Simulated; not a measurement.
# Al2H6, PBE: a self-consistent calculation at fixed positions

Program: an electronic-structure code (development build), plane waves with its own PAW datasets. The cell is strained, with displaced atoms. It was generated, and needn't be a real material.

## Input

Lengths are in Å, energies in eV and positions fractional. Keys for the starting density, mixing and convergence are left out.

```yaml
crystal:
  lattice:
    - [2.278351, 3.743711, 0.038846]
    - [-2.190217, 3.692826, -0.011492]
    - [0.01521, -2.464857, 3.821776]
  atoms:
    - { symbol: Al, position: [0.027239, 0.965479, 0.996899] }
    - { symbol: Al, position: [0.513584, 0.485228, 0.50804] }
    - { symbol: H, position: [0.889735, 0.586346, 0.73808] }
    - { symbol: H, position: [0.193562, 0.872912, 0.706662] }
    - { symbol: H, position: [0.600032, 0.248374, 0.751349] }
    - { symbol: H, position: [0.081541, 0.342111, 0.243958] }
    - { symbol: H, position: [0.746331, 0.111174, 0.253782] }
    - { symbol: H, position: [0.401091, 0.758248, 0.264449] }
kpoints:
  mp_grid: { grid: [5, 5, 5], shift: [0.0, 0.0, 0.0] }
magnetization:
  spin_polarized: false
scf:
  occupations: { method: methfessel_paxton, width: 0.0254 }
  lower_state_search: "off"
hamiltonian:
  pseudopotentials: { kind: paw }
  xc: pbe
basis:
  ecutwfc: 420
```

## Result

- Free energy: -1169.7327 eV per cell, -146.2166 eV per atom (its zero depends on the PAW datasets)
- Energy extrapolated to zero smearing: -1169.7327 eV per cell
- Valence electrons: 12
- k-points at the start of the run: 63
- Spin: not polarised

Electrons near each atom are the smooth valence density's integral over a sphere (radii in Å: Al 1.40, H 0.66). The spheres may overlap, only waves up to 11 Å⁻¹ are summed, and the values aren't ionic charges.

| Atom | Electrons |
|---|---|
| Al 1 | 2.68 |
| Al 2 | 2.50 |
| H 3 | 0.76 |
| H 4 | 0.76 |
| H 5 | 0.73 |
| H 6 | 0.76 |
| H 7 | 0.75 |
| H 8 | 0.74 |

Long-wave Fourier components of the smooth valence density, as its integral over the cell times exp(-iG·r), in electrons:

| h k l | d, Å | Re | Im |
|---|---|---|---|
| 0 0 1 | 3.830 | -0.33 | 0.02 |
| 1 0 0 | 3.692 | 0.29 | 0.12 |
| 0 1 0 | 3.583 | 0.10 | -0.17 |
| 1 1 -1 | 3.530 | 0.46 | -0.09 |
| 0 1 -1 | 3.187 | 1.58 | 0.30 |
| 1 0 -1 | 3.175 | 1.43 | -0.17 |
| 1 1 0 | 3.131 | 1.71 | -0.21 |
| 1 0 1 | 2.333 | -0.22 | 0.20 |
| 0 1 1 | 2.272 | -0.60 | -0.50 |
| 1 1 -2 | 2.265 | -0.36 | 0.18 |
| 1 -1 0 | 2.233 | -1.59 | -0.14 |
| 2 1 -1 | 2.189 | -1.69 | -0.53 |
| 1 2 -1 | 2.146 | -1.61 | -0.48 |
| 0 1 -2 | 1.979 | -0.09 | 0.18 |

This state isn't known to be the ground state.
